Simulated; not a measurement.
# In2Br2, r2SCAN: a self-consistent calculation at fixed positions

Program: an electronic-structure code (development build), plane waves with its own PAW datasets. The cell matches entry 9008982 of the Crystallography Open Database, at 0.967 times its volume per atom.

## Input

Lengths are in Å, energies in eV and positions fractional. Keys for the starting density, mixing and convergence are left out.

```yaml
crystal:
  lattice:
    - [2.20515264, 6.12597338, 0.0]
    - [2.20515264, -6.12597338, 0.0]
    - [0.0, 0.0, -4.67729686]
  atoms:
    - { symbol: In, position: [0.386, 0.614, 0.75] }
    - { symbol: In, position: [0.614, 0.386, 0.25] }
    - { symbol: Br, position: [0.16, 0.84, 0.75] }
    - { symbol: Br, position: [0.84, 0.16, 0.25] }
kpoints:
  mp_grid: { grid: [4, 4, 4], shift: [0.5, 0.5, 0.0] }
magnetization:
  spin_polarized: false
scf:
  occupations: { method: fermi_dirac }
  lower_state_search: "off"
hamiltonian:
  pseudopotentials: { kind: paw }
  xc: r2scan
basis:
  ecutwfc: 500
```

## Result

- Free energy: -16812.3012 eV per cell, -4203.0753 eV per atom (its zero depends on the PAW datasets)
- Energy extrapolated to zero smearing: -16812.3012 eV per cell
- Valence electrons: 40
- k-points at the start of the run: 18
- Spin: not polarised

Electrons near each atom are the smooth valence density's integral over a sphere (radii in Å: In 1.40, Br 1.40). The spheres may overlap, only waves up to 11 Å⁻¹ are summed, and the values aren't ionic charges.

| Atom | Electrons |
|---|---|
| In 1 | 11.27 |
| In 2 | 11.27 |
| Br 3 | 6.10 |
| Br 4 | 6.10 |

Long-wave Fourier components of the smooth valence density, as its integral over the cell times exp(-iG·r), in electrons:

| h k l | d, Å | Re | Im |
|---|---|---|---|
| 1 -1 0 | 6.126 | -1.71 | 0.00 |
| 1 0 0 | 4.150 | -9.52 | 0.00 |
| 0 1 0 | 4.150 | -9.52 | 0.00 |
| 1 -1 1 | 3.718 | -10.3 | 0.00 |
| 1 -1 -1 | 3.718 | 10.3 | 0.00 |
| 1 0 1 | 3.104 | 15.4 | 0.00 |
| 1 0 -1 | 3.104 | -15.4 | 0.00 |
| 0 1 1 | 3.104 | -15.4 | 0.00 |
| 0 1 -1 | 3.104 | 15.4 | 0.00 |
| 2 -2 0 | 3.063 | -18.4 | 0.00 |
| 1 -2 0 | 2.997 | 2.40 | 0.00 |
| 2 -1 0 | 2.997 | 2.40 | 0.00 |
| 2 -2 1 | 2.562 | -6.78 | 0.00 |
| 2 -2 -1 | 2.562 | 6.78 | 0.00 |

This state isn't known to be the ground state.
